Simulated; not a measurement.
# Tl4Pd2Sr2, PBE: a self-consistent calculation at fixed positions

Program: an electronic-structure code (development build), plane waves with its own PAW datasets. The cell is strained, with displaced atoms. It was generated, and needn't be a real material.

## Input

Lengths are in Å, energies in eV and positions fractional. Keys for the starting density, mixing and convergence are left out.

```yaml
crystal:
  lattice:
    - [4.48091, -0.004789, -0.001492]
    - [2.246318, -5.464572, -0.045117]
    - [0.002704, -0.065686, -8.01082]
  atoms:
    - { symbol: Tl, position: [0.121162, 0.698644, 0.453439] }
    - { symbol: Tl, position: [0.866344, 0.272181, 0.943811] }
    - { symbol: Tl, position: [0.871172, 0.26857, 0.528673] }
    - { symbol: Tl, position: [0.166597, 0.694635, 0.055039] }
    - { symbol: Pd, position: [0.294471, 0.406496, 0.751544] }
    - { symbol: Pd, position: [0.739176, 0.556556, 0.258405] }
    - { symbol: Sr, position: [0.420705, 0.1485, 0.24187] }
    - { symbol: Sr, position: [0.598585, 0.894018, 0.752744] }
kpoints:
  mp_grid: { grid: [4, 4, 3], shift: [0.0, 0.5, 0.0] }
magnetization:
  spin_polarized: false
scf:
  occupations: { method: fermi_dirac }
  lower_state_search: "off"
hamiltonian:
  pseudopotentials: { kind: paw }
  xc: pbe
basis:
  ecutwfc: 420
```

## Result

- Free energy: -66813.4270 eV per cell, -8351.6784 eV per atom (its zero depends on the PAW datasets)
- Energy extrapolated to zero smearing: -66813.3486 eV per cell
- Valence electrons: 108
- k-points at the start of the run: 24
- Spin: not polarised

Electrons near each atom are the smooth valence density's integral over a sphere (radii in Å: Tl 1.40, Pd 1.40, Sr 1.40). The spheres may overlap, only waves up to 11 Å⁻¹ are summed, and the values aren't ionic charges.

| Atom | Electrons |
|---|---|
| Tl 1 | 11.40 |
| Tl 2 | 11.40 |
| Tl 3 | 11.42 |
| Tl 4 | 11.38 |
| Pd 5 | 17.31 |
| Pd 6 | 17.37 |
| Sr 7 | 8.09 |
| Sr 8 | 8.10 |

Long-wave Fourier components of the smooth valence density, as its integral over the cell times exp(-iG·r), in electrons:

| h k l | d, Å | Re | Im |
|---|---|---|---|
| 0 0 1 | 8.010 | -0.86 | -1.17 |
| 0 1 0 | 5.462 | -27.0 | -5.67 |
| 0 1 1 | 4.547 | 15.1 | 3.85 |
| 0 1 -1 | 4.479 | -13.9 | -4.48 |
| 1 1 0 | 4.149 | 1.15 | 3.54 |
| 1 0 0 | 4.143 | 8.06 | 0.37 |
| 0 0 2 | 4.005 | -10.8 | 3.21 |
| 1 1 1 | 3.694 | -14.0 | -0.81 |
| 1 0 -1 | 3.688 | -15.5 | 0.32 |
| 1 1 -1 | 3.674 | 16.5 | 0.86 |
| 1 0 1 | 3.671 | 10.3 | -4.96 |
| 0 1 2 | 3.255 | 11.4 | 0.63 |
| 0 1 -2 | 3.205 | 7.47 | 3.90 |
| 1 1 2 | 2.891 | 30.4 | -1.39 |

This state isn't known to be the ground state.
